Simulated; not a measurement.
# F2, PBE: a self-consistent calculation at fixed positions

Program: an electronic-structure code (development build), plane waves with its own PAW datasets. The system is an isolated atom, molecule or cluster in a periodic box.

## Input

Lengths are in Å, energies in eV and positions fractional. Keys for the starting density, mixing and convergence are left out.

```yaml
crystal:
  lattice:
    - [8.518457, 0.0, 0.0]
    - [0.0, 7.509321, 0.0]
    - [0.0, 0.0, 6.91488]
  atoms:
    - { symbol: F, position: [0.010402, 0.636324, 0.210894] }
    - { symbol: F, position: [0.106085, 0.538641, 0.137401] }
kpoints:
  mp_grid: { grid: [1, 1, 1], shift: [0.0, 0.0, 0.0] }
magnetization:
  spin_polarized: false
scf:
  occupations: { method: fermi_dirac }
  lower_state_search: "off"
hamiltonian:
  pseudopotentials: { kind: paw }
  xc: pbe
basis:
  ecutwfc: 420
```

## Result

- Free energy: -1610.0396 eV per cell, -805.0198 eV per atom (its zero depends on the PAW datasets)
- Energy extrapolated to zero smearing: -1610.0396 eV per cell
- Valence electrons: 14
- k-points at the start of the run: 1
- Spin: not polarised

Electrons near each atom are the smooth valence density's integral over a sphere (radii in Å: F 0.96). The spheres may overlap, only waves up to 11 Å⁻¹ are summed, and the values aren't ionic charges.

| Atom | Electrons |
|---|---|
| F 1 | 7.13 |
| F 2 | 7.13 |

Long-wave Fourier components of the smooth valence density, as its integral over the cell times exp(-iG·r), in electrons:

| h k l | d, Å | Re | Im |
|---|---|---|---|
| 1 0 0 | 8.518 | 12.0 | -4.60 |
| 0 1 0 | 7.509 | -10.8 | 6.64 |
| 0 0 1 | 6.915 | 5.90 | -11.4 |
| 1 1 0 | 5.633 | -7.82 | 10.2 |
| 1 -1 0 | 5.633 | -10.4 | -1.93 |
| 1 0 1 | 5.369 | 1.40 | -12.6 |
| 1 0 -1 | 5.369 | 8.19 | 7.31 |
| 0 1 1 | 5.087 | 0.79 | 10.8 |
| 0 1 -1 | 5.087 | -10.7 | -6.51 |
| 1 1 1 | 4.367 | 5.02 | 10.7 |
| 1 1 -1 | 4.367 | -11.7 | -2.10 |
| 1 -1 1 | 4.367 | -6.93 | 8.92 |
| 1 -1 -1 | 4.367 | -2.34 | -7.75 |
| 2 0 0 | 4.259 | 7.41 | -6.65 |

This state isn't known to be the ground state.
